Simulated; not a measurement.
# Pb4Mg4Ba2, PBE: a self-consistent calculation at fixed positions

Program: an electronic-structure code (development build), plane waves with its own PAW datasets. The cell matches entry 7222660 of the Crystallography Open Database, at 0.997 times its volume per atom.

## Input

Lengths are in Å, energies in eV and positions fractional. Keys for the starting density, mixing and convergence are left out.

```yaml
crystal:
  lattice:
    - [4.994741, 0.0, 0.0]
    - [0.0, 4.994741, 0.0]
    - [0.0, 0.0, 12.097263]
  atoms:
    - { symbol: Pb, position: [0.0, 0.5, 0.867] }
    - { symbol: Pb, position: [0.5, 0.0, 0.133] }
    - { symbol: Mg, position: [0.0, 0.0, 0.0] }
    - { symbol: Mg, position: [0.5, 0.5, 0.0] }
    - { symbol: Mg, position: [0.0, 0.5, 0.631] }
    - { symbol: Mg, position: [0.5, 0.0, 0.369] }
    - { symbol: Ba, position: [0.0, 0.5, 0.253] }
    - { symbol: Ba, position: [0.5, 0.0, 0.747] }
    - { symbol: Pb, position: [0.0, 0.0, 0.5] }
    - { symbol: Pb, position: [0.5, 0.5, 0.5] }
kpoints:
  mp_grid: { grid: [4, 4, 2], shift: [0.0, 0.0, 0.5] }
magnetization:
  spin_polarized: false
scf:
  occupations: { method: fermi_dirac }
  lower_state_search: "off"
hamiltonian:
  pseudopotentials: { kind: paw }
  xc: pbe
basis:
  ecutwfc: 420
```

## Result

- Free energy: -67223.8262 eV per cell, -6722.3826 eV per atom (its zero depends on the PAW datasets)
- Energy extrapolated to zero smearing: -67223.7862 eV per cell
- Valence electrons: 116
- k-points at the start of the run: 6
- Spin: not polarised

Electrons near each atom are the smooth valence density's integral over a sphere (radii in Å: Pb 1.40, Mg 1.40, Ba 1.40). The spheres may overlap, only waves up to 11 Å⁻¹ are summed, and the values aren't ionic charges.

| Atom | Electrons |
|---|---|
| Pb 1 | 12.19 |
| Pb 2 | 12.19 |
| Mg 3 | 8.87 |
| Mg 4 | 8.87 |
| Mg 5 | 8.96 |
| Mg 6 | 8.96 |
| Ba 7 | 7.35 |
| Ba 8 | 7.35 |
| Pb 9 | 12.12 |
| Pb 10 | 12.12 |

Long-wave Fourier components of the smooth valence density, as its integral over the cell times exp(-iG·r), in electrons:

| h k l | d, Å | Re | Im |
|---|---|---|---|
| 0 0 1 | 12.097 | -2.96 | 0.00 |
| 0 0 2 | 6.049 | 23.0 | 0.00 |
| 0 1 1 | 4.617 | 0.00 | -15.9 |
| 0 1 -1 | 4.617 | 0.00 | 15.9 |
| 1 0 1 | 4.617 | 0.00 | 15.9 |
| 1 0 -1 | 4.617 | 0.00 | -15.9 |
| 0 0 3 | 4.032 | -5.99 | 0.00 |
| 0 1 2 | 3.851 | 0.00 | -3.53 |
| 0 1 -2 | 3.851 | 0.00 | 3.53 |
| 1 0 2 | 3.851 | 0.00 | 3.53 |
| 1 0 -2 | 3.851 | 0.00 | -3.53 |
| 1 1 0 | 3.532 | -8.74 | 0.00 |
| 1 -1 0 | 3.532 | -8.74 | 0.00 |
| 1 1 1 | 3.390 | -3.09 | 0.00 |

This state isn't known to be the ground state.
